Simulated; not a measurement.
# Cu4Sc4O8, PBE +U: a self-consistent calculation at fixed positions

Program: an electronic-structure code (development build), plane waves with its own PAW datasets. The cell matches entry 4000165 of the Crystallography Open Database, at 1.037 times its volume per atom.

## Input

Lengths are in Å, energies in eV and positions fractional. Keys for the starting density, mixing and convergence are left out.

```yaml
crystal:
  lattice:
    - [1.63549672, 2.83276231, 0.0]
    - [4.90649016, -2.83276231, 0.0]
    - [0.0, 0.0, 11.55754389]
  atoms:
    - { symbol: Cu, position: [0.0, 0.3333, 0.25] }
    - { symbol: Cu, position: [0.5, 0.8333, 0.25] }
    - { symbol: Cu, position: [0.49995, 0.16665, 0.75] }
    - { symbol: Cu, position: [0.99995, 0.66665, 0.75] }
    - { symbol: Sc, position: [0.0, 0.0, 0.0] }
    - { symbol: Sc, position: [0.5, 0.5, 0.0] }
    - { symbol: Sc, position: [0.0, 0.0, 0.5] }
    - { symbol: Sc, position: [0.5, 0.5, 0.5] }
    - { symbol: O, position: [0.0, 0.3333, 0.08976] }
    - { symbol: O, position: [0.5, 0.8333, 0.08976] }
    - { symbol: O, position: [0.49995, 0.16665, 0.58976] }
    - { symbol: O, position: [0.99995, 0.66665, 0.58976] }
    - { symbol: O, position: [0.0, 0.3333, 0.41024] }
    - { symbol: O, position: [0.5, 0.8333, 0.41024] }
    - { symbol: O, position: [5.0e-05, 0.66665, 0.91024] }
    - { symbol: O, position: [0.50005, 0.16665, 0.91024] }
kpoints:
  mp_grid: { grid: [6, 3, 2], shift: [0.5, 0.5, 0.0] }
magnetization:
  spin_polarized: true
scf:
  occupations: { method: fermi_dirac, width: 0.0652 }
hamiltonian:
  pseudopotentials: { kind: paw }
  xc: pbe
  hubbard:
    projectors: all-electron-ortho-atomic
    sites: [{ species: Cu, l: d, u_eff: 2.96 }]
basis:
  ecutwfc: 420
```

## Result

- Free energy: -39599.8298 eV per cell, -2474.9894 eV per atom (its zero depends on the PAW datasets)
- Energy extrapolated to zero smearing: -39599.8298 eV per cell
- Valence electrons: 168
- k-points at the start of the run: 18
- Spin: collinear, with every site's spin moment under 0.01 μB

Electrons near each atom are the smooth valence density's integral over a sphere (radii in Å: Cu 1.40, Sc 1.40, O 0.95). The spheres may overlap, only waves up to 11 Å⁻¹ are summed, and the values aren't ionic charges.

| Atom | Electrons |
|---|---|
| Cu 1 | 18.90 |
| Cu 2 | 18.90 |
| Cu 3 | 18.90 |
| Cu 4 | 18.90 |
| Sc 5 | 9.83 |
| Sc 6 | 9.83 |
| Sc 7 | 9.83 |
| Sc 8 | 9.83 |
| O 9 | 5.74 |
| O 10 | 5.74 |
| O 11 | 5.74 |
| O 12 | 5.74 |
| O 13 | 5.74 |
| O 14 | 5.74 |
| O 15 | 5.74 |
| O 16 | 5.74 |

Long-wave Fourier components of the smooth valence density, as its integral over the cell times exp(-iG·r), in electrons:

| h k l | d, Å | Re | Im |
|---|---|---|---|
| 0 0 2 | 5.779 | -14.4 | 0.00 |
| 0 0 4 | 2.889 | 59.7 | 0.00 |
| 0 2 0 | 2.833 | -21.9 | -0.01 |
| 1 1 0 | 2.833 | -21.9 | -0.01 |
| 1 -1 0 | 2.833 | -21.9 | 0.00 |
| 0 2 1 | 2.751 | 64.0 | 0.02 |
| 0 2 -1 | 2.751 | -64.0 | -0.02 |
| 1 1 1 | 2.751 | -64.0 | -0.02 |
| 1 1 -1 | 2.751 | 64.0 | 0.02 |
| 1 -1 1 | 2.751 | 64.0 | 0.00 |
| 1 -1 -1 | 2.751 | -64.0 | 0.00 |
| 0 2 2 | 2.544 | 41.6 | 0.01 |
| 0 2 -2 | 2.544 | 41.6 | 0.01 |
| 1 1 2 | 2.544 | 41.6 | 0.01 |

This state isn't known to be the ground state.
